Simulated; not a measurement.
# N8, a composed functional: a self-consistent calculation at fixed positions

Program: an electronic-structure code (development build), plane waves with its own PAW datasets. The cell is disordered. It was generated, and needn't be a real material.

## Input

Lengths are in Å, energies in eV and positions fractional. Keys for the starting density, mixing and convergence are left out.

```yaml
crystal:
  lattice:
    - [5.658749, 0.755275, 0.342459]
    - [-0.400515, 4.805492, -0.269454]
    - [-0.292863, -0.374838, 7.449369]
  atoms:
    - { symbol: "N", position: [0.143139, 0.249514, 0.440094] }
    - { symbol: "N", position: [0.419497, 0.74502, 0.483317] }
    - { symbol: "N", position: [0.602745, 0.133305, 0.832625] }
    - { symbol: "N", position: [0.903649, 0.792027, 0.569664] }
    - { symbol: "N", position: [0.223385, 0.547367, 0.802763] }
    - { symbol: "N", position: [0.010376, 0.639734, 0.187777] }
    - { symbol: "N", position: [0.51771, 0.741767, 0.100593] }
    - { symbol: "N", position: [0.109076, 0.09415, 0.993339] }
kpoints:
  mp_grid: { grid: [3, 4, 3], shift: [0.5, 0.0, 0.5] }
magnetization:
  spin_polarized: false
scf:
  occupations: { method: fermi_dirac }
  lower_state_search: "off"
hamiltonian:
  pseudopotentials: { kind: paw }
  xc:
    exchange: { pbe: { weight: 1.0, kappa: 0.534, mu: 0.2786 } }
    correlation: lda
basis:
  ecutwfc: 420
```

## Result

- Free energy: -3087.7015 eV per cell, -385.9627 eV per atom (its zero depends on the PAW datasets)
- Energy extrapolated to zero smearing: -3087.4249 eV per cell
- Valence electrons: 40
- k-points at the start of the run: 19
- Spin: not polarised

Electrons near each atom are the smooth valence density's integral over a sphere (radii in Å: N 1.02). The spheres may overlap, only waves up to 11 Å⁻¹ are summed, and the values aren't ionic charges.

| Atom | Electrons |
|---|---|
| N 1 | 3.93 |
| N 2 | 3.94 |
| N 3 | 3.94 |
| N 4 | 3.94 |
| N 5 | 3.94 |
| N 6 | 3.94 |
| N 7 | 3.94 |
| N 8 | 3.94 |

Long-wave Fourier components of the smooth valence density, as its integral over the cell times exp(-iG·r), in electrons:

| h k l | d, Å | Re | Im |
|---|---|---|---|
| 0 0 1 | 7.424 | 0.82 | 1.34 |
| 1 0 0 | 5.712 | 3.09 | -7.23 |
| 0 1 0 | 4.799 | 0.36 | 7.05 |
| 1 0 1 | 4.570 | -2.32 | -2.09 |
| 1 0 -1 | 4.486 | -1.22 | 2.91 |
| 0 1 -1 | 4.234 | -2.57 | -4.32 |
| 0 1 1 | 3.853 | 5.07 | -0.81 |
| 1 1 0 | 3.764 | -3.35 | 1.08 |
| 0 0 2 | 3.712 | 5.93 | 0.09 |
| 1 -1 0 | 3.591 | 0.48 | 6.12 |
| 1 1 -1 | 3.454 | 9.81 | -2.69 |
| 1 -1 1 | 3.352 | -3.06 | -2.88 |
| 1 1 1 | 3.268 | -5.89 | 2.23 |
| 1 0 2 | 3.140 | 4.59 | -4.55 |

This state isn't known to be the ground state.
